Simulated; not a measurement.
# Pt2Pd2As2S4, a composed functional: a self-consistent calculation at fixed positions

Program: an electronic-structure code (development build), plane waves with its own PAW datasets. The cell is a known structure type with other elements put in, at an estimated volume. It was generated, and needn't be a real material.

## Input

Lengths are in Å, energies in eV and positions fractional. Keys for the starting density, mixing and convergence are left out.

```yaml
crystal:
  lattice:
    - [-5.85045982, 0.0, 0.0]
    - [0.0, 0.0, 3.75501115]
    - [0.0, 7.93591062, 1.87750557]
  atoms:
    - { symbol: Pt, position: [0.75, 0.873, 0.36] }
    - { symbol: Pt, position: [0.25, 0.233, 0.64] }
    - { symbol: Pd, position: [0.751, 0.598, 0.908] }
    - { symbol: Pd, position: [0.251, 0.506, 0.092] }
    - { symbol: As, position: [0.133, 0.822, 0.46] }
    - { symbol: As, position: [0.633, 0.282, 0.54] }
    - { symbol: S, position: [0.35, 0.634, 0.832] }
    - { symbol: S, position: [0.85, 0.466, 0.168] }
    - { symbol: S, position: [0.35, 0.934, 0.232] }
    - { symbol: S, position: [0.85, 0.166, 0.768] }
kpoints:
  mp_grid: { grid: [3, 5, 3], shift: [0.0, 0.5, 0.0] }
magnetization:
  spin_polarized: false
scf:
  occupations: { method: fermi_dirac }
  lower_state_search: "off"
hamiltonian:
  pseudopotentials: { kind: paw }
  xc:
    exchange: { pbe: { weight: 1.0, kappa: 0.668, mu: 0.266 } }
    correlation: pbe
basis:
  ecutwfc: 420
```

## Result

- Free energy: -52569.1561 eV per cell, -5256.9156 eV per atom (its zero depends on the PAW datasets)
- Energy extrapolated to zero smearing: -52569.0776 eV per cell
- Valence electrons: 126
- k-points at the start of the run: 23
- Spin: not polarised

Electrons near each atom are the smooth valence density's integral over a sphere (radii in Å: Pt 1.40, Pd 1.40, As 1.40, S 1.32). The spheres may overlap, only waves up to 11 Å⁻¹ are summed, and the values aren't ionic charges.

| Atom | Electrons |
|---|---|
| Pt 1 | 17.21 |
| Pt 2 | 17.21 |
| Pd 3 | 17.73 |
| Pd 4 | 17.73 |
| As 5 | 14.47 |
| As 6 | 14.47 |
| S 7 | 5.61 |
| S 8 | 5.61 |
| S 9 | 5.67 |
| S 10 | 5.67 |

Long-wave Fourier components of the smooth valence density, as its integral over the cell times exp(-iG·r), in electrons:

| h k l | d, Å | Re | Im |
|---|---|---|---|
| 0 0 1 | 7.936 | -13.6 | 0.00 |
| 1 0 1 | 4.709 | 0.58 | -3.45 |
| 1 0 -1 | 4.709 | -0.58 | 3.45 |
| 0 0 2 | 3.968 | 15.7 | 0.00 |
| 0 1 0 | 3.654 | -12.1 | 4.02 |
| 0 1 1 | 3.654 | -12.1 | 4.02 |
| 1 0 2 | 3.284 | -35.1 | 4.81 |
| 1 0 -2 | 3.284 | 35.1 | -4.81 |
| 1 1 0 | 3.099 | -3.17 | 11.7 |
| 1 1 1 | 3.099 | 3.17 | -11.7 |
| 1 -1 0 | 3.099 | 9.62 | -7.00 |
| 1 -1 -1 | 3.099 | -9.62 | 7.00 |
| 0 1 2 | 3.062 | -44.5 | 15.2 |
| 0 1 -1 | 3.062 | -44.5 | 15.2 |

This state isn't known to be the ground state.
